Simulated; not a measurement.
# CoSe4Cu2Hg, PBEsol: a self-consistent calculation at fixed positions

Program: an electronic-structure code (development build), plane waves with its own PAW datasets. The cell is a known structure type with other elements put in, at an estimated volume. It was generated, and needn't be a real material.

## Input

Lengths are in Å, energies in eV and positions fractional. Keys for the starting density, mixing and convergence are left out.

```yaml
crystal:
  lattice:
    - [0.0, 5.65089642, 0.0]
    - [5.65089642, 0.0, 0.0]
    - [2.82544771, 2.82544771, -5.53470373]
  atoms:
    - { symbol: Co, position: [0.5, 0.5, 0.0], spin: 3, spin_axis: [0.32087, 0.70849, -0.62855] }
    - { symbol: Se, position: [0.3973, 0.3973, 0.7236] }
    - { symbol: Se, position: [0.6027, 0.1209, 0.2764] }
    - { symbol: Se, position: [0.8791, 0.8791, 0.7236] }
    - { symbol: Se, position: [0.1209, 0.6027, 0.2764] }
    - { symbol: Cu, position: [0.75, 0.25, 0.5], spin: 1, spin_axis: [-0.45266, 0.09416, 0.8867] }
    - { symbol: Cu, position: [0.25, 0.75, 0.5], spin: 1, spin_axis: [0.32087, 0.70849, -0.62855] }
    - { symbol: Hg, position: [0.0, 0.0, 0.0] }
kpoints:
  mp_grid: { grid: [4, 4, 3], shift: [0.0, 0.0, 0.0] }
magnetization:
  noncollinear: true
  spin_orbit: false
scf:
  occupations: { method: fermi_dirac }
hamiltonian:
  pseudopotentials: { kind: paw }
  xc: pbesol
basis:
  ecutwfc: 420
```

## Result

- Free energy: -53635.8633 eV per cell, -6704.4829 eV per atom (its zero depends on the PAW datasets)
- Energy extrapolated to zero smearing: -53635.7693 eV per cell
- Valence electrons: 139
- k-points at the start of the run: 26
- Spin: spinor wavefunctions
- Total spin moment of the cell: about (0.7, 1.6, -1.4) μB

Electrons near each atom are the smooth valence density's integral over a sphere (radii in Å: Co 1.39, Se 1.40, Cu 1.40, Hg 1.40). The spheres may overlap, only waves up to 11 Å⁻¹ are summed, and the values aren't ionic charges. The spin moments are the program's own, under a smooth weight round each atom that overlaps its neighbours', so an atom can show some of a neighbour's spin and they needn't add up to the total.

| Atom | Electrons | Spin moment (x, y, z), μB |
|---|---|---|
| Co 1 | 16.30 | 0.61, 1.37, -1.19 |
| Se 2 | 15.10 | 0.01, 0.02, -0.02 |
| Se 3 | 15.10 | 0.01, 0.02, -0.02 |
| Se 4 | 15.10 | 0.01, 0.02, -0.02 |
| Se 5 | 15.10 | 0.01, 0.02, -0.02 |
| Cu 6 | 18.69 | -0.01, -0.01, 0.01 |
| Cu 7 | 18.69 | -0.01, -0.01, 0.01 |
| Hg 8 | 18.67 | 0.00, 0.01, -0.01 |

Long-wave Fourier components of the smooth valence density, as its integral over the cell times exp(-iG·r), in electrons:

| h k l | d, Å | Re | Im |
|---|---|---|---|
| 0 0 1 | 5.535 | -11.6 | 0.00 |
| 0 1 0 | 5.033 | -0.41 | 0.00 |
| 0 1 1 | 5.033 | -0.41 | 0.00 |
| 1 0 0 | 5.033 | -0.41 | 0.00 |
| 1 0 1 | 5.033 | -0.41 | 0.00 |
| 1 1 1 | 3.996 | -3.00 | 0.00 |
| 1 -1 0 | 3.996 | -3.00 | 0.00 |
| 1 1 0 | 3.240 | 56.2 | 44.7 |
| 1 1 2 | 3.240 | 56.2 | -44.7 |
| 1 -1 1 | 3.240 | 56.2 | 44.7 |
| 1 -1 -1 | 3.240 | 56.2 | -44.7 |
| 0 1 2 | 3.090 | 2.27 | 0.00 |
| 0 1 -1 | 3.090 | 2.27 | 0.00 |
| 1 0 2 | 3.090 | 2.27 | 0.00 |

This state isn't known to be the ground state.
